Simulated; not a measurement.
# Sb2Li6, a composed functional: a self-consistent calculation at fixed positions

Program: an electronic-structure code (development build), plane waves with its own PAW datasets. The cell matches entry 1010289 of the Crystallography Open Database, at 1.013 times its volume per atom.

## Input

Lengths are in Å, energies in eV and positions fractional. Keys for the starting density, mixing and convergence are left out.

```yaml
crystal:
  lattice:
    - [4.721243, 0.0, 0.0]
    - [-2.360622, 4.088721, 0.0]
    - [0.0, 0.0, 8.34478]
  atoms:
    - { symbol: Sb, position: [0.3333, 0.6667, 0.25] }
    - { symbol: Sb, position: [0.6666, 0.3333, 0.75] }
    - { symbol: Li, position: [0.0, 0.0, 0.25] }
    - { symbol: Li, position: [0.0, 0.0, 0.75] }
    - { symbol: Li, position: [0.3333, 0.6667, 0.583] }
    - { symbol: Li, position: [0.6666, 0.3333, 0.083] }
    - { symbol: Li, position: [0.3333, 0.6667, 0.917] }
    - { symbol: Li, position: [0.6667, 0.3334, 0.417] }
kpoints:
  mp_grid: { grid: [5, 5, 2], shift: [0.0, 0.0, 0.0] }
magnetization:
  spin_polarized: false
scf:
  occupations: { method: fermi_dirac }
  lower_state_search: "off"
hamiltonian:
  pseudopotentials: { kind: paw }
  xc:
    exchange: { pbe: { weight: 1.0, kappa: 0.675, mu: 0.2767 } }
    correlation: lyp
basis:
  ecutwfc: 420
```

## Result

- Free energy: -14286.4614 eV per cell, -1785.8077 eV per atom (its zero depends on the PAW datasets)
- Energy extrapolated to zero smearing: -14286.4609 eV per cell
- Valence electrons: 48
- k-points at the start of the run: 26
- Spin: not polarised

Electrons near each atom are the smooth valence density's integral over a sphere (radii in Å: Sb 1.40, Li 1.40). The spheres may overlap, only waves up to 11 Å⁻¹ are summed, and the values aren't ionic charges.

| Atom | Electrons |
|---|---|
| Sb 1 | 13.29 |
| Sb 2 | 13.29 |
| Li 3 | 2.71 |
| Li 4 | 2.71 |
| Li 5 | 2.59 |
| Li 6 | 2.59 |
| Li 7 | 2.59 |
| Li 8 | 2.59 |

Long-wave Fourier components of the smooth valence density, as its integral over the cell times exp(-iG·r), in electrons:

| h k l | d, Å | Re | Im |
|---|---|---|---|
| 0 0 2 | 4.172 | -22.7 | 0.00 |
| 0 1 0 | 4.089 | -11.2 | 0.00 |
| 1 -1 0 | 4.089 | -11.2 | 0.00 |
| 1 0 0 | 4.089 | -11.2 | 0.00 |
| 0 1 1 | 3.672 | 14.6 | 0.00 |
| 0 1 -1 | 3.672 | -14.6 | 0.00 |
| 1 -1 1 | 3.672 | 14.6 | 0.00 |
| 1 -1 -1 | 3.672 | -14.6 | 0.00 |
| 1 0 1 | 3.672 | -14.6 | -0.01 |
| 1 0 -1 | 3.672 | 14.6 | 0.00 |
| 0 1 2 | 2.920 | 3.15 | 0.00 |
| 0 1 -2 | 2.920 | 3.15 | 0.00 |
| 1 -1 2 | 2.920 | 3.15 | 0.00 |
| 1 -1 -2 | 2.920 | 3.15 | 0.00 |

This state isn't known to be the ground state.
